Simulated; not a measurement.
# F4P2N2, HSE06: a self-consistent calculation at fixed positions

Program: an electronic-structure code (development build), plane waves with its own PAW datasets. The cell is strained, with displaced atoms. It was generated, and needn't be a real material.

## Input

Lengths are in Å, energies in eV and positions fractional. Keys for the starting density, mixing and convergence are left out.

```yaml
crystal:
  lattice:
    - [4.421339, 2.696751, -0.025804]
    - [4.515861, -2.849426, 0.032347]
    - [-0.003659, 0.05253, -5.07463]
  atoms:
    - { symbol: F, position: [0.443711, 0.84318, 0.932819] }
    - { symbol: F, position: [0.56335, 0.187514, 0.466536] }
    - { symbol: F, position: [0.143703, 0.608939, 0.944156] }
    - { symbol: F, position: [0.847958, 0.434802, 0.436378] }
    - { symbol: P, position: [0.135522, 0.864364, 0.021075] }
    - { symbol: P, position: [0.877483, 0.136011, 0.503019] }
    - { symbol: "N", position: [0.917101, 0.091338, 0.784182] }
    - { symbol: "N", position: [0.111271, 0.917677, 0.282939] }
kpoints:
  mp_grid: { grid: [2, 2, 2], shift: [0, 0, 0] }
magnetization:
  spin_polarized: false
scf:
  occupations: { method: fermi_dirac }
hamiltonian:
  pseudopotentials: { kind: paw }
  xc: hse06
basis:
  ecutwfc: 420
```

## Result

The hybrid ran on the mesh above. Its free energy and density were then corrected to a 4×4×4 mesh, by adding the change that a PBE run showed between the two meshes.

- Free energy: -5513.0232 eV per cell, -689.1279 eV per atom (its zero depends on the PAW datasets)
- Valence electrons: 48
- k-points at the start of the run: 8
- Spin: not polarised

Electrons near each atom are the smooth valence density's integral over a sphere (radii in Å: F 0.96, P 1.39, N 1.02). The spheres may overlap, only waves up to 11 Å⁻¹ are summed, and the values aren't ionic charges.

| Atom | Electrons |
|---|---|
| F 1 | 6.83 |
| F 2 | 6.87 |
| F 3 | 6.99 |
| F 4 | 6.84 |
| P 5 | 10.45 |
| P 6 | 9.30 |
| N 7 | 5.46 |
| N 8 | 5.68 |

Long-wave Fourier components of the smooth valence density, as its integral over the cell times exp(-iG·r), in electrons:

| h k l | d, Å | Re | Im |
|---|---|---|---|
| 0 0 1 | 5.074 | -0.29 | 0.73 |
| 0 1 0 | 4.784 | 6.75 | 0.68 |
| 1 0 0 | 4.640 | 6.92 | -0.32 |
| 1 1 0 | 4.467 | 11.5 | -1.06 |
| 0 1 -1 | 3.513 | 2.43 | 16.2 |
| 1 0 1 | 3.453 | 0.49 | -15.4 |
| 0 1 1 | 3.449 | 0.52 | 18.3 |
| 1 0 -1 | 3.395 | 0.52 | -13.3 |
| 1 1 -1 | 3.354 | 1.11 | 0.26 |
| 1 1 1 | 3.351 | -1.16 | -0.14 |
| 1 -1 0 | 2.771 | -15.0 | -2.40 |
| 1 2 0 | 2.661 | 11.0 | -1.51 |
| 2 1 0 | 2.587 | 11.2 | -1.40 |
| 0 0 2 | 2.537 | 11.0 | 14.4 |

This state isn't known to be the ground state.
